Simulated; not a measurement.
# K2Li2Se2, revPBE: a self-consistent calculation at fixed positions

Program: an electronic-structure code (development build), plane waves with its own PAW datasets. The cell is a known structure type with other elements put in, at an estimated volume. It was generated, and needn't be a real material.

## Input

Lengths are in Å, energies in eV and positions fractional. Keys for the starting density, mixing and convergence are left out.

```yaml
crystal:
  lattice:
    - [2.683893, 4.648635, 0.0]
    - [-2.683893, 4.648635, 0.0]
    - [0.0, 0.0, 8.815596]
  atoms:
    - { symbol: K, position: [0.0, 0.0, 0.0] }
    - { symbol: K, position: [0.0, 0.0, 0.5] }
    - { symbol: Li, position: [0.6667, 0.6666, 0.25] }
    - { symbol: Li, position: [0.3334, 0.3333, 0.75] }
    - { symbol: Se, position: [0.3333, 0.3334, 0.25] }
    - { symbol: Se, position: [0.6666, 0.6667, 0.75] }
kpoints:
  mp_grid: { grid: [4, 4, 2], shift: [0.0, 0.0, 0.0] }
magnetization:
  spin_polarized: false
scf:
  occupations: { method: fermi_dirac }
  lower_state_search: "off"
hamiltonian:
  pseudopotentials: { kind: paw }
  xc: revpbe
basis:
  ecutwfc: 420
```

## Result

- Free energy: -14444.5306 eV per cell, -2407.4218 eV per atom (its zero depends on the PAW datasets)
- Energy extrapolated to zero smearing: -14444.5304 eV per cell
- Valence electrons: 56
- k-points at the start of the run: 14
- Spin: not polarised

Electrons near each atom are the smooth valence density's integral over a sphere (radii in Å: K 1.40, Li 1.40, Se 1.40). The spheres may overlap, only waves up to 11 Å⁻¹ are summed, and the values aren't ionic charges.

| Atom | Electrons |
|---|---|
| K 1 | 7.81 |
| K 2 | 7.81 |
| Li 3 | 2.23 |
| Li 4 | 2.23 |
| Se 5 | 14.87 |
| Se 6 | 14.87 |

Long-wave Fourier components of the smooth valence density, as the integral over the cell of the density times exp(-iG·r), in electrons:

| h k l | d, Å | Re | Im |
|---|---|---|---|
| 0 1 0 | 4.649 | -2.45 | 0.00 |
| 1 0 0 | 4.649 | -2.45 | 0.00 |
| 1 1 0 | 4.649 | -2.44 | 0.00 |
| 0 0 2 | 4.408 | -17.9 | 0.00 |
| 0 1 1 | 4.112 | -19.0 | 0.01 |
| 0 1 -1 | 4.112 | 19.0 | -0.01 |
| 1 0 1 | 4.112 | -19.0 | -0.01 |
| 1 0 -1 | 4.112 | 19.0 | 0.01 |
| 1 1 1 | 4.112 | 19.0 | 0.00 |
| 1 1 -1 | 4.112 | -19.0 | 0.00 |
| 0 1 2 | 3.199 | 23.9 | 0.00 |
| 0 1 -2 | 3.199 | 23.9 | 0.00 |
| 1 0 2 | 3.199 | 23.9 | 0.00 |
| 1 0 -2 | 3.199 | 23.9 | 0.00 |

This state isn't known to be the ground state.
